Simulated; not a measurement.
# Pt4Ga4Br4, PBE: a self-consistent calculation at fixed positions

Program: an electronic-structure code (development build), plane waves with its own PAW datasets. The cell is a known structure type with other elements put in, then strained and with its atoms displaced. It was generated, and needn't be a real material.

## Input

Lengths are in Å, energies in eV and positions fractional. Keys for the starting density, mixing and convergence are left out.

```yaml
crystal:
  lattice:
    - [6.779338, -0.005335, 0.02548]
    - [-0.0055, 6.820736, -0.089095]
    - [3.238601, -0.089459, 6.639329]
  atoms:
    - { symbol: Pt, position: [0.776627, 0.119749, 0.438656] }
    - { symbol: Pt, position: [0.718181, 0.630858, 0.053954] }
    - { symbol: Pt, position: [0.22339, 0.873619, 0.566026] }
    - { symbol: Pt, position: [0.279925, 0.362945, 0.929868] }
    - { symbol: Ga, position: [0.854487, 0.290214, 0.123236] }
    - { symbol: Ga, position: [0.639334, 0.806984, 0.38171] }
    - { symbol: Ga, position: [0.140894, 0.705676, 0.878277] }
    - { symbol: Ga, position: [0.35835, 0.198202, 0.621997] }
    - { symbol: Br, position: [0.766214, 0.093755, 0.915405] }
    - { symbol: Br, position: [0.732458, 0.595098, 0.584372] }
    - { symbol: Br, position: [0.230969, 0.902117, 0.083303] }
    - { symbol: Br, position: [0.259301, 0.403104, 0.413046] }
kpoints:
  mp_grid: { grid: [3, 3, 3], shift: [0.0, 0.0, 0.0] }
magnetization:
  spin_polarized: false
scf:
  occupations: { method: fermi_dirac }
  lower_state_search: "off"
hamiltonian:
  pseudopotentials: { kind: paw }
  xc: pbe
basis:
  ecutwfc: 420
```

## Result

- Free energy: -76358.7042 eV per cell, -6363.2254 eV per atom (its zero depends on the PAW datasets)
- Energy extrapolated to zero smearing: -76358.6978 eV per cell
- Valence electrons: 152
- k-points at the start of the run: 14
- Spin: not polarised

Electrons near each atom are the smooth valence density's integral over a sphere (radii in Å: Pt 1.40, Ga 1.40, Br 1.40). The spheres may overlap, only waves up to 11 Å⁻¹ are summed, and the values aren't ionic charges.

| Atom | Electrons |
|---|---|
| Pt 1 | 16.88 |
| Pt 2 | 16.80 |
| Pt 3 | 16.88 |
| Pt 4 | 16.86 |
| Ga 5 | 12.09 |
| Ga 6 | 12.15 |
| Ga 7 | 12.14 |
| Ga 8 | 12.21 |
| Br 9 | 6.10 |
| Br 10 | 6.06 |
| Br 11 | 6.10 |
| Br 12 | 6.05 |

Long-wave Fourier components of the smooth valence density, as its integral over the cell times exp(-iG·r), in electrons:

| h k l | d, Å | Re | Im |
|---|---|---|---|
| 0 1 0 | 6.819 | 3.30 | -0.07 |
| 0 0 1 | 6.625 | -0.09 | 2.03 |
| 1 0 0 | 6.082 | -0.86 | 0.04 |
| 1 0 1 | 5.988 | 50.1 | 0.17 |
| 0 1 -1 | 4.815 | -32.4 | 0.71 |
| 0 1 1 | 4.691 | -32.7 | -1.03 |
| 1 1 0 | 4.562 | -0.34 | 0.56 |
| 1 -1 1 | 4.530 | 28.0 | -0.21 |
| 1 -1 0 | 4.516 | 1.05 | 0.37 |
| 1 1 1 | 4.469 | -22.2 | -1.86 |
| 1 0 -1 | 3.733 | -22.1 | 0.48 |
| 1 0 2 | 3.669 | -0.99 | 2.51 |
| 0 2 0 | 3.409 | -28.6 | 0.07 |
| 2 0 1 | 3.389 | -0.50 | -1.40 |

This state isn't known to be the ground state.
